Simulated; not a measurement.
# Li4In4S8, PBE: a self-consistent calculation at fixed positions

Program: an electronic-structure code (development build), plane waves with its own PAW datasets. The cell is strained, with displaced atoms. It was generated, and needn't be a real material.

## Input

Lengths are in Å, energies in eV and positions fractional. Keys for the starting density, mixing and convergence are left out.

```yaml
crystal:
  lattice:
    - [6.527197, -0.023333, -0.134934]
    - [-0.024821, 7.055068, 0.047598]
    - [-0.167781, 0.055636, 8.256666]
  atoms:
    - { symbol: Li, position: [0.568151, 0.085921, 0.40114] }
    - { symbol: Li, position: [0.610141, 0.599385, 0.126543] }
    - { symbol: Li, position: [0.105394, 0.892229, 0.618315] }
    - { symbol: Li, position: [0.067714, 0.396796, 0.870633] }
    - { symbol: In, position: [0.073225, 0.44099, 0.405653] }
    - { symbol: In, position: [0.088814, 0.880708, 0.143641] }
    - { symbol: In, position: [0.581058, 0.573593, 0.644046] }
    - { symbol: In, position: [0.640711, 0.072368, 0.888933] }
    - { symbol: S, position: [0.233156, 0.581355, 0.117712] }
    - { symbol: S, position: [0.167108, 0.117156, 0.36671] }
    - { symbol: S, position: [0.664115, 0.391735, 0.874443] }
    - { symbol: S, position: [0.687715, 0.949258, 0.668876] }
    - { symbol: S, position: [0.670245, 0.395293, 0.378202] }
    - { symbol: S, position: [0.663688, 0.879727, 0.117921] }
    - { symbol: S, position: [0.19611, 0.60663, 0.622517] }
    - { symbol: S, position: [0.190772, 0.073763, 0.886516] }
kpoints:
  mp_grid: { grid: [3, 3, 2], shift: [0.5, 0.5, 0.5] }
magnetization:
  spin_polarized: false
scf:
  occupations: { method: methfessel_paxton, width: 0.2744 }
  lower_state_search: "off"
hamiltonian:
  pseudopotentials: { kind: paw }
  xc: pbe
basis:
  ecutwfc: 420
```

## Result

- Free energy: -30437.1082 eV per cell, -1902.3193 eV per atom (its zero depends on the PAW datasets)
- Energy extrapolated to zero smearing: -30437.1082 eV per cell
- Valence electrons: 112
- k-points at the start of the run: 9
- Spin: not polarised

Electrons near each atom are the smooth valence density's integral over a sphere (radii in Å: Li 1.40, In 1.40, S 1.32). The spheres may overlap, only waves up to 11 Å⁻¹ are summed, and the values aren't ionic charges.

| Atom | Electrons |
|---|---|
| Li 1 | 2.70 |
| Li 2 | 3.19 |
| Li 3 | 2.89 |
| Li 4 | 2.62 |
| In 5 | 11.54 |
| In 6 | 11.44 |
| In 7 | 11.43 |
| In 8 | 12.00 |
| S 9 | 5.31 |
| S 10 | 5.36 |
| S 11 | 5.53 |
| S 12 | 5.59 |
| S 13 | 5.26 |
| S 14 | 5.43 |
| S 15 | 5.49 |
| S 16 | 5.25 |

Long-wave Fourier components of the smooth valence density, as the integral over the cell of the density times exp(-iG·r), in electrons:

| h k l | d, Å | Re | Im |
|---|---|---|---|
| 0 0 1 | 8.251 | 0.84 | 2.08 |
| 0 1 0 | 7.054 | -1.50 | 2.58 |
| 1 0 0 | 6.523 | -0.30 | 2.01 |
| 0 1 1 | 5.397 | 23.9 | 3.19 |
| 0 1 -1 | 5.327 | 18.5 | 2.65 |
| 1 0 -1 | 5.222 | 10.9 | 21.9 |
| 1 0 1 | 5.018 | -16.8 | -13.9 |
| 1 -1 0 | 4.805 | -3.17 | 2.41 |
| 1 1 0 | 4.774 | 5.43 | 4.11 |
| 1 -1 -1 | 4.225 | 2.71 | -4.81 |
| 1 1 -1 | 4.170 | 6.21 | 6.27 |
| 0 0 2 | 4.125 | 0.54 | 0.12 |
| 1 1 1 | 4.095 | 5.08 | 9.64 |
| 1 -1 1 | 4.083 | -6.64 | -4.15 |

This state isn't known to be the ground state.
